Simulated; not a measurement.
# Se2Zr6Fe, a composed functional: a self-consistent calculation at fixed positions

Program: an electronic-structure code (development build), plane waves with its own PAW datasets. The cell is a known structure type with other elements put in, then strained and with its atoms displaced. It was generated, and needn't be a real material.

## Input

Lengths are in Å, energies in eV and positions fractional. Keys for the starting density, mixing and convergence are left out.

```yaml
crystal:
  lattice:
    - [7.763332, -0.192916, 0.106494]
    - [-4.048736, 6.536906, 0.025352]
    - [0.049818, 0.042457, 3.558405]
  atoms:
    - { symbol: Se, position: [0.375224, 0.676814, 0.458401] }
    - { symbol: Se, position: [0.623983, 0.276791, 0.516287] }
    - { symbol: Zr, position: [0.625514, 0.98217, 0.932745] }
    - { symbol: Zr, position: [0.432924, 0.3807, 0.064776] }
    - { symbol: Zr, position: [0.998261, 0.615436, 0.995773] }
    - { symbol: Zr, position: [0.24904, 0.022275, 0.514455] }
    - { symbol: Zr, position: [0.760708, 0.726441, 0.46626] }
    - { symbol: Zr, position: [0.974979, 0.208397, 0.504086] }
    - { symbol: Fe, position: [0.033685, 0.008788, 0.001946] }
kpoints:
  mp_grid: { grid: [3, 3, 5], shift: [0.0, 0.5, 0.5] }
magnetization:
  spin_polarized: false
scf:
  occupations: { method: fermi_dirac }
  lower_state_search: "off"
hamiltonian:
  pseudopotentials: { kind: paw }
  xc: { exchange: rpw86, correlation: lyp }
basis:
  ecutwfc: 420
```

## Result

- Free energy: -40841.6988 eV per cell, -4537.9665 eV per atom (its zero depends on the PAW datasets)
- Energy extrapolated to zero smearing: -40841.5521 eV per cell
- Valence electrons: 120
- k-points at the start of the run: 23
- Spin: not polarised

Electrons near each atom are the smooth valence density's integral over a sphere (radii in Å: Se 1.40, Zr 1.40, Fe 1.40). The spheres may overlap, only waves up to 11 Å⁻¹ are summed, and the values aren't ionic charges.

| Atom | Electrons |
|---|---|
| Se 1 | 15.21 |
| Se 2 | 15.45 |
| Zr 3 | 10.23 |
| Zr 4 | 10.25 |
| Zr 5 | 10.04 |
| Zr 6 | 10.56 |
| Zr 7 | 10.29 |
| Zr 8 | 10.28 |
| Fe 9 | 16.34 |

Long-wave Fourier components of the smooth valence density, as its integral over the cell times exp(-iG·r), in electrons:

| h k l | d, Å | Re | Im |
|---|---|---|---|
| 1 -1 0 | 6.796 | 10.2 | -4.75 |
| 1 0 0 | 6.495 | -1.57 | 1.55 |
| 0 1 0 | 6.433 | 12.2 | -2.31 |
| 2 -1 0 | 3.877 | 15.6 | -7.69 |
| 1 -2 0 | 3.837 | 22.0 | 0.71 |
| 1 1 0 | 3.674 | 20.1 | 1.35 |
| 0 0 1 | 3.557 | -12.0 | -2.40 |
| 2 -2 0 | 3.398 | -4.41 | -7.46 |
| 2 0 0 | 3.248 | 15.0 | -3.55 |
| 0 2 0 | 3.216 | -3.94 | -12.2 |
| 1 0 1 | 3.169 | 13.7 | 0.11 |
| 1 -1 1 | 3.167 | 12.3 | -8.51 |
| 0 1 1 | 3.146 | 11.5 | 8.39 |
| 1 -1 -1 | 3.136 | 10.2 | 1.92 |

This state isn't known to be the ground state.
